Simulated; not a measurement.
# Nd2NiO4, PBE: a self-consistent calculation at fixed positions

Program: an electronic-structure code (development build), plane waves with its own PAW datasets. The cell matches entry 1517786 of the Crystallography Open Database, at 1.000 times its volume per atom.

## Input

Lengths are in Å, energies in eV and positions fractional. Keys for the starting density, mixing and convergence are left out.

```yaml
crystal:
  lattice:
    - [-1.92713167, 1.92713167, 6.10741728]
    - [1.92713167, -1.92713167, 6.10741728]
    - [1.92713167, 1.92713167, -6.10741728]
  atoms:
    - { symbol: Nd, position: [0.3612, 0.3612, 0.0] }
    - { symbol: Nd, position: [0.6388, 0.6388, 0.0] }
    - { symbol: Ni, position: [0.0, 0.0, 0.0] }
    - { symbol: O, position: [0.5, 0.0, 0.5] }
    - { symbol: O, position: [0.0, 0.5, 0.5] }
    - { symbol: O, position: [0.185, 0.185, 0.0] }
    - { symbol: O, position: [0.815, 0.815, 0.0] }
kpoints:
  mp_grid: { grid: [5, 5, 7], shift: [0.5, 0.5, 0.5] }
magnetization:
  spin_polarized: true
scf:
  occupations: { method: fermi_dirac, width: 0.0325 }
hamiltonian:
  pseudopotentials: { kind: paw }
  xc: pbe
basis:
  ecutwfc: 420
```

## Result

- Free energy: -22778.6706 eV per cell, -3254.0958 eV per atom (its zero depends on the PAW datasets)
- Energy extrapolated to zero smearing: -22778.6653 eV per cell
- Valence electrons: 70
- k-points at the start of the run: 54
- Spin: collinear
- Total spin moment of the cell: about 7.2 μB

Electrons near each atom are the smooth valence density's integral over a sphere (radii in Å: Nd 1.40, Ni 1.38, O 0.95). The spheres may overlap, only waves up to 11 Å⁻¹ are summed, and the values aren't ionic charges. The spin moments are the program's own, from other spheres that don't overlap.

| Atom | Electrons | Spin moment, μB |
|---|---|---|
| Nd 1 | 11.61 | 2.90 |
| Nd 2 | 11.61 | 2.90 |
| Ni 3 | 18.27 | 0.81 |
| O 4 | 5.72 | 0.00 |
| O 5 | 5.72 | 0.00 |
| O 6 | 5.64 | 0.02 |
| O 7 | 5.64 | 0.02 |

Long-wave Fourier components of the smooth valence density, as its integral over the cell times exp(-iG·r), in electrons:

| h k l | d, Å | Re | Im |
|---|---|---|---|
| 1 1 -1 | 6.107 | 16.3 | 0.00 |
| 0 1 0 | 3.676 | 8.11 | 0.00 |
| 0 1 -1 | 3.676 | 8.11 | 0.00 |
| 1 0 0 | 3.676 | 8.11 | 0.00 |
| 1 0 -1 | 3.676 | 8.11 | 0.00 |
| 2 2 -2 | 3.054 | 9.53 | 0.00 |
| 1 2 -2 | 2.799 | 15.3 | 0.00 |
| 1 2 -1 | 2.799 | 15.3 | 0.00 |
| 2 1 -2 | 2.799 | 15.3 | 0.00 |
| 2 1 -1 | 2.799 | 15.3 | 0.00 |
| 0 0 1 | 2.725 | 24.6 | 0.00 |
| 1 -1 0 | 2.725 | 24.6 | 0.00 |
| 0 2 -1 | 2.489 | -2.71 | 0.00 |
| 1 1 0 | 2.489 | -2.71 | 0.00 |

This state isn't known to be the ground state. An open f shell has many self-consistent states, and a run often ends in a higher one.
